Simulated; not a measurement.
# TbBPd3, PBE: a self-consistent calculation at fixed positions

Program: an electronic-structure code (development build), plane waves with its own PAW datasets. The cell matches entry 1511299 of the Crystallography Open Database, at 0.985 times its volume per atom.

## Input

Lengths are in Å, energies in eV and positions fractional. Keys for the starting density, mixing and convergence are left out.

```yaml
crystal:
  lattice:
    - [4.117233, 0.0, 0.0]
    - [0.0, 4.117233, 0.0]
    - [0.0, 0.0, 4.117233]
  atoms:
    - { symbol: Tb, position: [0.0, 0.0, 0.0] }
    - { symbol: B, position: [0.5, 0.5, 0.5] }
    - { symbol: Pd, position: [0.0, 0.5, 0.5] }
    - { symbol: Pd, position: [0.5, 0.0, 0.5] }
    - { symbol: Pd, position: [0.5, 0.5, 0.0] }
kpoints:
  mp_grid: { grid: [5, 5, 5], shift: [0.0, 0.0, 0.0] }
magnetization:
  spin_polarized: false
scf:
  occupations: { method: fermi_dirac }
  lower_state_search: "off"
hamiltonian:
  pseudopotentials: { kind: paw }
  xc: pbe
basis:
  ecutwfc: 420
```

## Result

- Free energy: -31015.1721 eV per cell, -6203.0344 eV per atom (its zero depends on the PAW datasets)
- Energy extrapolated to zero smearing: -31014.7152 eV per cell
- Valence electrons: 76
- k-points at the start of the run: 10
- Spin: not polarised

Electrons near each atom are the smooth valence density's integral over a sphere (radii in Å: Tb 1.40, B 1.15, Pd 1.40). The spheres may overlap, only waves up to 11 Å⁻¹ are summed, and the values aren't ionic charges.

| Atom | Electrons |
|---|---|
| Tb 1 | 17.08 |
| B 2 | 3.52 |
| Pd 3 | 17.72 |
| Pd 4 | 17.72 |
| Pd 5 | 17.72 |

Long-wave Fourier components of the smooth valence density, as its integral over the cell times exp(-iG·r), in electrons:

| h k l | d, Å | Re | Im |
|---|---|---|---|
| 0 0 1 | 4.117 | -1.87 | 0.00 |
| 0 1 0 | 4.117 | -1.87 | 0.00 |
| 1 0 0 | 4.117 | -1.87 | 0.00 |
| 0 1 1 | 2.911 | 1.32 | 0.00 |
| 0 1 -1 | 2.911 | 1.32 | 0.00 |
| 1 0 1 | 2.911 | 1.32 | 0.00 |
| 1 0 -1 | 2.911 | 1.32 | 0.00 |
| 1 1 0 | 2.911 | 1.32 | 0.00 |
| 1 -1 0 | 2.911 | 1.32 | 0.00 |
| 1 1 1 | 2.377 | 36.4 | 0.00 |
| 1 1 -1 | 2.377 | 36.4 | 0.00 |
| 1 -1 1 | 2.377 | 36.4 | 0.00 |
| 1 -1 -1 | 2.377 | 36.4 | 0.00 |
| 0 0 2 | 2.059 | 31.6 | 0.00 |

This state isn't known to be the ground state.
